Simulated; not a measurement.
# B2YIr3, PBE: a self-consistent calculation at fixed positions

Program: an electronic-structure code (development build), plane waves with its own PAW datasets. The cell is strained, with displaced atoms. It was generated, and needn't be a real material.

## Input

Lengths are in Å, energies in eV and positions fractional. Keys for the starting density, mixing and convergence are left out.

```yaml
crystal:
  lattice:
    - [2.897784, 4.783363, 0.063096]
    - [2.683229, -4.659351, -0.000433]
    - [-0.014635, -0.020479, -3.078653]
  atoms:
    - { symbol: B, position: [0.342379, 0.674078, 0.998437] }
    - { symbol: B, position: [0.661113, 0.316445, 0.0105] }
    - { symbol: "Y", position: [0.00549, 0.032681, 0.016631] }
    - { symbol: Ir, position: [0.502739, 0.997701, 0.517916] }
    - { symbol: Ir, position: [0.003134, 0.501948, 0.509823] }
    - { symbol: Ir, position: [0.507196, 0.506432, 0.511089] }
kpoints:
  mp_grid: { grid: [4, 4, 6], shift: [0.5, 0.5, 0.5] }
magnetization:
  spin_polarized: false
scf:
  occupations: { method: fermi_dirac }
  lower_state_search: "off"
hamiltonian:
  pseudopotentials: { kind: paw }
  xc: pbe
basis:
  ecutwfc: 420
```

## Result

- Free energy: -39970.2905 eV per cell, -6661.7151 eV per atom (its zero depends on the PAW datasets)
- Energy extrapolated to zero smearing: -39970.2616 eV per cell
- Valence electrons: 68
- k-points at the start of the run: 48
- Spin: not polarised

Electrons near each atom are the smooth valence density's integral over a sphere (radii in Å: B 1.15, Y 1.40, Ir 1.40). The spheres may overlap, only waves up to 11 Å⁻¹ are summed, and the values aren't ionic charges.

| Atom | Electrons |
|---|---|
| B 1 | 3.21 |
| B 2 | 3.18 |
| Y 3 | 8.95 |
| Ir 4 | 16.43 |
| Ir 5 | 16.22 |
| Ir 6 | 16.31 |

Long-wave Fourier components of the smooth valence density, as its integral over the cell times exp(-iG·r), in electrons:

| h k l | d, Å | Re | Im |
|---|---|---|---|
| 1 0 0 | 4.898 | -8.14 | 0.34 |
| 1 -1 0 | 4.718 | -8.08 | 1.91 |
| 0 1 0 | 4.709 | -7.73 | -0.76 |
| 0 0 1 | 3.078 | -22.3 | 1.86 |
| 2 -1 0 | 2.793 | -2.28 | 0.81 |
| 1 1 0 | 2.788 | -2.44 | -1.55 |
| 1 -2 0 | 2.688 | -2.59 | 1.64 |
| 1 0 -1 | 2.630 | 11.7 | 0.97 |
| 1 -1 -1 | 2.593 | 11.6 | 1.80 |
| 0 1 -1 | 2.584 | 11.9 | -0.88 |
| 1 0 1 | 2.583 | 11.5 | -1.94 |
| 0 1 1 | 2.569 | 11.4 | -2.01 |
| 1 -1 1 | 2.563 | 11.3 | -0.81 |
| 2 0 0 | 2.449 | 26.6 | -1.53 |

This state isn't known to be the ground state.
